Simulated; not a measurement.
# N4Cl4Sr8, r2SCAN: a self-consistent calculation at fixed positions

Program: an electronic-structure code (development build), plane waves with its own PAW datasets. The cell is a slab in vacuum. It was generated, and needn't be a real material.

## Input

Lengths are in Å, energies in eV and positions fractional. Keys for the starting density, mixing and convergence are left out.

```yaml
crystal:
  lattice:
    - [4.047554, 0.0, 0.0]
    - [-2.167657, 7.528522, 0.0]
    - [0.0, 0.0, 29.30807906]
  atoms:
    - { symbol: "N", position: [0.748051, 0.437941, 0.34044248] }
    - { symbol: "N", position: [0.214179, 0.344746, 0.44920125] }
    - { symbol: "N", position: [0.591372, 0.237798, 0.56445578] }
    - { symbol: "N", position: [0.017789, 0.117286, 0.68250828] }
    - { symbol: Cl, position: [0.065641, 0.990953, 0.28613973] }
    - { symbol: Cl, position: [0.501977, 0.880013, 0.40442989] }
    - { symbol: Cl, position: [0.90527, 0.761506, 0.51156184] }
    - { symbol: Cl, position: [0.287679, 0.681328, 0.61725138] }
    - { symbol: Sr, position: [0.34559, 0.643761, 0.30768332] }
    - { symbol: Sr, position: [0.754136, 0.522899, 0.42404343] }
    - { symbol: Sr, position: [0.215009, 0.441274, 0.53615662] }
    - { symbol: Sr, position: [0.635169, 0.331657, 0.64313286] }
    - { symbol: Sr, position: [0.111869, 0.213844, 0.3759701] }
    - { symbol: Sr, position: [0.564672, 0.090641, 0.48826851] }
    - { symbol: Sr, position: [0.965966, 0.998332, 0.59411212] }
    - { symbol: Sr, position: [0.322055, 0.879199, 0.71386027] }
kpoints:
  mp_grid: { grid: [5, 3, 1], shift: [0.0, 0.0, 0.0] }
magnetization:
  spin_polarized: false
scf:
  occupations: { method: fermi_dirac }
hamiltonian:
  pseudopotentials: { kind: paw }
  xc: r2scan
basis:
  ecutwfc: 500
efield:
  axis: 3
  dipole_correction: true
```

## Result

- Free energy: -34334.6571 eV per cell, -2145.9161 eV per atom (its zero depends on the PAW datasets)
- Energy extrapolated to zero smearing: -34334.5637 eV per cell
- Valence electrons: 128
- k-points at the start of the run: 8
- Spin: not polarised

Electrons near each atom are the smooth valence density's integral over a sphere (radii in Å: N 1.02, Cl 1.28, Sr 1.40). The spheres may overlap, only waves up to 11 Å⁻¹ are summed, and the values aren't ionic charges.

| Atom | Electrons |
|---|---|
| N 1 | 4.56 |
| N 2 | 4.71 |
| N 3 | 4.71 |
| N 4 | 4.50 |
| Cl 5 | 6.18 |
| Cl 6 | 6.23 |
| Cl 7 | 6.25 |
| Cl 8 | 6.24 |
| Sr 9 | 7.95 |
| Sr 10 | 8.17 |
| Sr 11 | 8.08 |
| Sr 12 | 8.08 |
| Sr 13 | 8.09 |
| Sr 14 | 8.06 |
| Sr 15 | 8.04 |
| Sr 16 | 7.96 |

Long-wave Fourier components of the smooth valence density, as the integral over the cell of the density times exp(-iG·r), in electrons:

| h k l | d, Å | Re | Im |
|---|---|---|---|
| 0 0 1 | 29.308 | -88.9 | -1.19 |
| 0 0 2 | 14.654 | 15.1 | 0.32 |
| 0 0 3 | 9.769 | 21.3 | 2.03 |
| 0 1 0 | 7.529 | 3.64 | -7.59 |
| 0 0 4 | 7.327 | -8.93 | -2.75 |
| 0 1 1 | 7.292 | 4.29 | 19.9 |
| 0 1 -1 | 7.292 | 0.21 | -0.01 |
| 0 1 2 | 6.697 | -10.7 | -19.8 |
| 0 1 -2 | 6.697 | -6.89 | -0.64 |
| 0 1 3 | 5.963 | 1.27 | 1.87 |
| 0 1 -3 | 5.963 | 3.69 | 0.38 |
| 0 0 5 | 5.862 | -7.86 | 0.47 |
| 0 1 4 | 5.251 | 12.0 | 13.9 |
| 0 1 -4 | 5.251 | 4.11 | 3.90 |

This state isn't known to be the ground state.
